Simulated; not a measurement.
# Ni6B2O7, r2SCAN: a self-consistent calculation at fixed positions

Program: an electronic-structure code (development build), plane waves with its own PAW datasets. The cell is a known structure type with other elements put in, then strained and with its atoms displaced. It was generated, and needn't be a real material.

## Input

Lengths are in Å, energies in eV and positions fractional. Keys for the starting density, mixing and convergence are left out.

```yaml
crystal:
  lattice:
    - [4.795861, 3.520354, -0.15105]
    - [4.616509, -3.245767, 0.124153]
    - [1.788769, 0.251288, -4.715552]
  atoms:
    - { symbol: Ni, position: [0.125992, 0.118989, 0.957694] }
    - { symbol: Ni, position: [0.879336, 0.870204, 0.072568] }
    - { symbol: Ni, position: [0.3568, 0.896622, 0.454962] }
    - { symbol: Ni, position: [0.174116, 0.601819, 0.608092] }
    - { symbol: Ni, position: [0.636679, 0.113533, 0.589852] }
    - { symbol: Ni, position: [0.882539, 0.356758, 0.393061] }
    - { symbol: B, position: [0.637524, 0.631636, 0.925391] }
    - { symbol: B, position: [0.370501, 0.329642, 0.110571] }
    - { symbol: O, position: [0.312608, 0.295183, 0.875879] }
    - { symbol: O, position: [0.681041, 0.699704, 0.151977] }
    - { symbol: O, position: [0.481533, 0.144107, 0.273855] }
    - { symbol: O, position: [0.84991, 0.537039, 0.721716] }
    - { symbol: O, position: [0.502019, 0.892327, 0.731751] }
    - { symbol: O, position: [0.152424, 0.508982, 0.257493] }
    - { symbol: O, position: [0.479827, 0.516876, 0.030465] }
kpoints:
  mp_grid: { grid: [4, 4, 4], shift: [0.0, 0.0, 0.0] }
magnetization:
  spin_polarized: false
scf:
  occupations: { method: fermi_dirac }
  lower_state_search: "off"
hamiltonian:
  pseudopotentials: { kind: paw }
  xc: r2scan
basis:
  ecutwfc: 500
```

## Result

- Free energy: -39351.0959 eV per cell, -2623.4064 eV per atom (its zero depends on the PAW datasets)
- Energy extrapolated to zero smearing: -39350.8317 eV per cell
- Valence electrons: 156
- k-points at the start of the run: 36
- Spin: not polarised

Electrons near each atom are the smooth valence density's integral over a sphere (radii in Å: Ni 1.38, B 1.15, O 0.95). The spheres may overlap, only waves up to 11 Å⁻¹ are summed, and the values aren't ionic charges.

| Atom | Electrons |
|---|---|
| Ni 1 | 18.46 |
| Ni 2 | 18.21 |
| Ni 3 | 18.47 |
| Ni 4 | 17.75 |
| Ni 5 | 18.69 |
| Ni 6 | 17.72 |
| B 7 | 6.31 |
| B 8 | 6.56 |
| O 9 | 6.06 |
| O 10 | 5.99 |
| O 11 | 6.07 |
| O 12 | 5.87 |
| O 13 | 5.93 |
| O 14 | 5.82 |
| O 15 | 6.34 |

Long-wave Fourier components of the smooth valence density, as its integral over the cell times exp(-iG·r), in electrons:

| h k l | d, Å | Re | Im |
|---|---|---|---|
| 1 0 0 | 5.408 | 4.76 | -5.58 |
| 0 1 0 | 5.291 | 10.7 | -2.12 |
| 0 0 1 | 4.699 | -10.8 | -0.76 |
| 1 1 0 | 4.395 | -14.0 | 1.03 |
| 1 0 1 | 4.186 | 24.0 | -4.16 |
| 1 1 1 | 3.994 | -10.1 | 0.37 |
| 0 1 1 | 3.806 | 7.29 | 3.16 |
| 1 -1 0 | 3.370 | -20.2 | 4.63 |
| 0 1 -1 | 3.279 | 6.60 | 0.07 |
| 1 0 -1 | 3.132 | 4.78 | 6.69 |
| 1 -1 1 | 2.853 | 77.4 | -11.1 |
| 2 1 1 | 2.832 | -9.80 | 3.03 |
| 1 1 -1 | 2.758 | 8.33 | 1.81 |
| 2 1 0 | 2.709 | -2.20 | -5.68 |

This state isn't known to be the ground state.
